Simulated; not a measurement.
# CrF6MgCl, r2SCAN +U: a self-consistent calculation at fixed positions

Program: an electronic-structure code (development build), plane waves with its own PAW datasets. The cell is a crystal's, with a point defect. It was generated, and needn't be a real material.

## Input

Lengths are in Å, energies in eV and positions fractional. Keys for the starting density, mixing and convergence are left out.

```yaml
crystal:
  lattice:
    - [5.382339, -0.051265, -0.037246]
    - [-2.735566, 4.776902, -0.007582]
    - [-0.002454, -3.193548, 4.641789]
  atoms:
    - { symbol: Cr, position: [0.964925, 0.973333, 0.006208], spin: 3.0 }
    - { symbol: F, position: [0.230099, 0.881392, 0.762934] }
    - { symbol: F, position: [0.885458, 0.137733, 0.774304] }
    - { symbol: F, position: [0.728374, 0.579991, 0.793693] }
    - { symbol: F, position: [0.767522, 0.061578, 0.224473] }
    - { symbol: F, position: [0.137183, 0.885966, 0.217433] }
    - { symbol: F, position: [0.37137, 0.525104, 0.240691] }
    - { symbol: Mg, position: [0.492125, 0.961261, 0.506979] }
    - { symbol: Cl, position: [0.200173, 0.426186, 0.643892] }
kpoints:
  mp_grid: { grid: [4, 5, 4], shift: [0.5, 0.5, 0.5] }
magnetization:
  spin_polarized: true
scf:
  occupations: { method: fermi_dirac }
  lower_state_search: "off"
hamiltonian:
  pseudopotentials: { kind: paw }
  xc: r2scan
  hubbard:
    projectors: all-electron-ortho-atomic
    sites: [{ species: Cr, l: d, u_eff: 1.45 }]
basis:
  ecutwfc: 500
```

## Result

- Free energy: -11252.2792 eV per cell, -1250.2532 eV per atom (its zero depends on the PAW datasets)
- Energy extrapolated to zero smearing: -11252.2404 eV per cell
- Valence electrons: 73
- k-points at the start of the run: 40
- Spin: collinear
- Total spin moment of the cell: about 1.0 μB

Electrons near each atom are the smooth valence density's integral over a sphere (radii in Å: Cr 1.40, F 0.96, Mg 1.40, Cl 1.28). The spheres may overlap, only waves up to 11 Å⁻¹ are summed, and the values aren't ionic charges. The spin moments are the program's own, from other spheres that don't overlap.

| Atom | Electrons | Spin moment, μB |
|---|---|---|
| Cr 1 | 15.69 | 1.78 |
| F 2 | 6.72 | -0.17 |
| F 3 | 6.73 | -0.17 |
| F 4 | 6.95 | 0.01 |
| F 5 | 6.84 | 0.00 |
| F 6 | 6.75 | -0.04 |
| F 7 | 6.75 | -0.06 |
| Mg 8 | 9.41 | 0.00 |
| Cl 9 | 6.00 | -0.78 |

Eigenvalues of the Hubbard occupation matrices (spin up; spin down):

- Cr 1 3d: 0.25 0.28 0.75 0.96 0.96; 0.10 0.12 0.14 0.21 0.24

Long-wave Fourier components of the smooth valence density, as its integral over the cell times exp(-iG·r), in electrons:

| h k l | d, Å | Re | Im |
|---|---|---|---|
| 0 0 1 | 4.624 | 5.89 | 3.57 |
| 0 1 -1 | 4.510 | 4.89 | 6.63 |
| 1 -1 0 | 4.478 | 5.77 | 8.20 |
| 1 0 0 | 4.381 | 9.30 | -1.75 |
| 0 1 0 | 3.899 | 21.0 | 6.84 |
| 1 0 -1 | 3.891 | 21.4 | 2.31 |
| 1 -1 1 | 3.891 | 23.0 | -6.67 |
| 0 1 -2 | 2.816 | 10.5 | 1.36 |
| 1 -1 -1 | 2.804 | 10.7 | -1.53 |
| 1 0 1 | 2.756 | 12.1 | 8.94 |
| 1 -2 1 | 2.752 | 5.15 | -8.65 |
| 1 1 -1 | 2.707 | 3.83 | 9.66 |
| 2 -1 0 | 2.691 | 5.39 | 2.33 |
| 1 0 -2 | 2.401 | 2.56 | 2.72 |

This state isn't known to be the ground state.
